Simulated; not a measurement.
# Cl6K2Cd, revPBE0: a self-consistent calculation at fixed positions

Program: an electronic-structure code (development build), plane waves with its own PAW datasets. The cell is a known structure type with other elements put in, at an estimated volume. It was generated, and needn't be a real material.

## Input

Lengths are in Å, energies in eV and positions fractional. Keys for the starting density, mixing and convergence are left out.

```yaml
crystal:
  lattice:
    - [0.0, 4.960871, 4.960871]
    - [4.960871, 0.0, 4.960871]
    - [4.960871, 4.960871, 0.0]
  atoms:
    - { symbol: Cl, position: [0.764, 0.236, 0.236] }
    - { symbol: Cl, position: [0.236, 0.764, 0.236] }
    - { symbol: Cl, position: [0.236, 0.764, 0.764] }
    - { symbol: Cl, position: [0.764, 0.236, 0.764] }
    - { symbol: Cl, position: [0.236, 0.236, 0.764] }
    - { symbol: Cl, position: [0.764, 0.764, 0.236] }
    - { symbol: K, position: [0.25, 0.25, 0.25] }
    - { symbol: K, position: [0.75, 0.75, 0.75] }
    - { symbol: Cd, position: [0.0, 0.0, 0.0] }
kpoints:
  mp_grid: { grid: [2, 2, 2], shift: [0, 0, 0] }
magnetization:
  spin_polarized: false
scf:
  occupations: { method: fermi_dirac }
hamiltonian:
  pseudopotentials: { kind: paw }
  xc: revpbe0
basis:
  ecutwfc: 420
```

## Result

The hybrid ran on the mesh above. Its free energy and density were then corrected to a 3×3×3 mesh, by adding the change that a revPBE run showed between the two meshes.

- Free energy: -17846.3952 eV per cell, -1982.9328 eV per atom (its zero depends on the PAW datasets)
- Valence electrons: 80
- k-points at the start of the run: 3
- Spin: not polarised

Electrons near each atom are the smooth valence density's integral over a sphere (radii in Å: Cl 1.28, K 1.40, Cd 1.40). The spheres may overlap, only waves up to 11 Å⁻¹ are summed, and the values aren't ionic charges.

| Atom | Electrons |
|---|---|
| Cl 1 | 6.22 |
| Cl 2 | 6.22 |
| Cl 3 | 6.22 |
| Cl 4 | 6.22 |
| Cl 5 | 6.22 |
| Cl 6 | 6.22 |
| K 7 | 7.78 |
| K 8 | 7.78 |
| Cd 9 | 19.25 |

Long-wave Fourier components of the smooth valence density, as its integral over the cell times exp(-iG·r), in electrons:

| h k l | d, Å | Re | Im |
|---|---|---|---|
| 0 0 1 | 5.728 | 20.6 | 0.00 |
| 0 1 0 | 5.728 | 20.6 | 0.00 |
| 1 0 0 | 5.728 | 20.6 | 0.00 |
| 1 1 1 | 5.728 | 20.6 | 0.00 |
| 0 1 1 | 4.961 | 14.1 | 0.00 |
| 1 0 1 | 4.961 | 14.1 | 0.00 |
| 1 1 0 | 4.961 | 14.1 | 0.00 |
| 0 1 -1 | 3.508 | 17.7 | 0.00 |
| 1 0 -1 | 3.508 | 17.7 | 0.00 |
| 1 1 2 | 3.508 | 17.7 | 0.00 |
| 1 2 1 | 3.508 | 17.7 | 0.00 |
| 1 -1 0 | 3.508 | 17.7 | 0.00 |
| 2 1 1 | 3.508 | 17.7 | 0.00 |
| 0 1 2 | 2.991 | 12.7 | 0.00 |

This state isn't known to be the ground state.
